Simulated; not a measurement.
# Ge2Ag2Ba, PBE: a self-consistent calculation at fixed positions

Program: an electronic-structure code (development build), plane waves with its own PAW datasets. The cell is strained, with displaced atoms. It was generated, and needn't be a real material.

## Input

Lengths are in Å, energies in eV and positions fractional. Keys for the starting density, mixing and convergence are left out.

```yaml
crystal:
  lattice:
    - [0.116086, 4.506594, -0.044201]
    - [4.654483, 0.116086, -0.043847]
    - [2.436455, 2.362924, -5.249967]
  atoms:
    - { symbol: Ge, position: [0.350953, 0.377953, 0.216457] }
    - { symbol: Ge, position: [0.684381, 0.647438, 0.695183] }
    - { symbol: Ag, position: [0.727139, 0.228867, 0.521789] }
    - { symbol: Ag, position: [0.265754, 0.847507, 0.488942] }
    - { symbol: Ba, position: [0.098858, 0.02769, 0.981445] }
kpoints:
  mp_grid: { grid: [5, 4, 4], shift: [0.0, 0.5, 0.5] }
magnetization:
  spin_polarized: false
scf:
  occupations: { method: fermi_dirac }
  lower_state_search: "off"
hamiltonian:
  pseudopotentials: { kind: paw }
  xc: pbe
basis:
  ecutwfc: 420
```

## Result

- Free energy: -29720.8262 eV per cell, -5944.1652 eV per atom (its zero depends on the PAW datasets)
- Energy extrapolated to zero smearing: -29720.7898 eV per cell
- Valence electrons: 76
- k-points at the start of the run: 40
- Spin: not polarised

Electrons near each atom are the smooth valence density's integral over a sphere (radii in Å: Ge 1.40, Ag 1.40, Ba 1.40). The spheres may overlap, only waves up to 11 Å⁻¹ are summed, and the values aren't ionic charges.

| Atom | Electrons |
|---|---|
| Ge 1 | 13.05 |
| Ge 2 | 13.13 |
| Ag 3 | 18.28 |
| Ag 4 | 18.35 |
| Ba 5 | 7.47 |

Long-wave Fourier components of the smooth valence density, as its integral over the cell times exp(-iG·r), in electrons:

| h k l | d, Å | Re | Im |
|---|---|---|---|
| 0 0 1 | 5.205 | -27.4 | 1.44 |
| 0 1 1 | 4.275 | -18.0 | -1.26 |
| 0 1 0 | 4.216 | 1.22 | -2.40 |
| 1 0 1 | 4.161 | -13.2 | -5.79 |
| 1 0 0 | 4.104 | -10.5 | -1.98 |
| 1 1 1 | 3.319 | -1.34 | 5.39 |
| 1 -1 0 | 3.156 | -1.64 | -8.79 |
| 1 1 2 | 2.833 | 28.1 | -6.85 |
| 0 1 2 | 2.806 | 19.2 | 5.39 |
| 1 0 2 | 2.774 | 14.9 | 3.65 |
| 1 1 0 | 2.764 | 16.6 | -5.44 |
| 0 1 -1 | 2.756 | 5.73 | -3.66 |
| 1 0 -1 | 2.723 | 22.4 | -7.77 |
| 1 -1 1 | 2.699 | 26.1 | 4.67 |

This state isn't known to be the ground state.
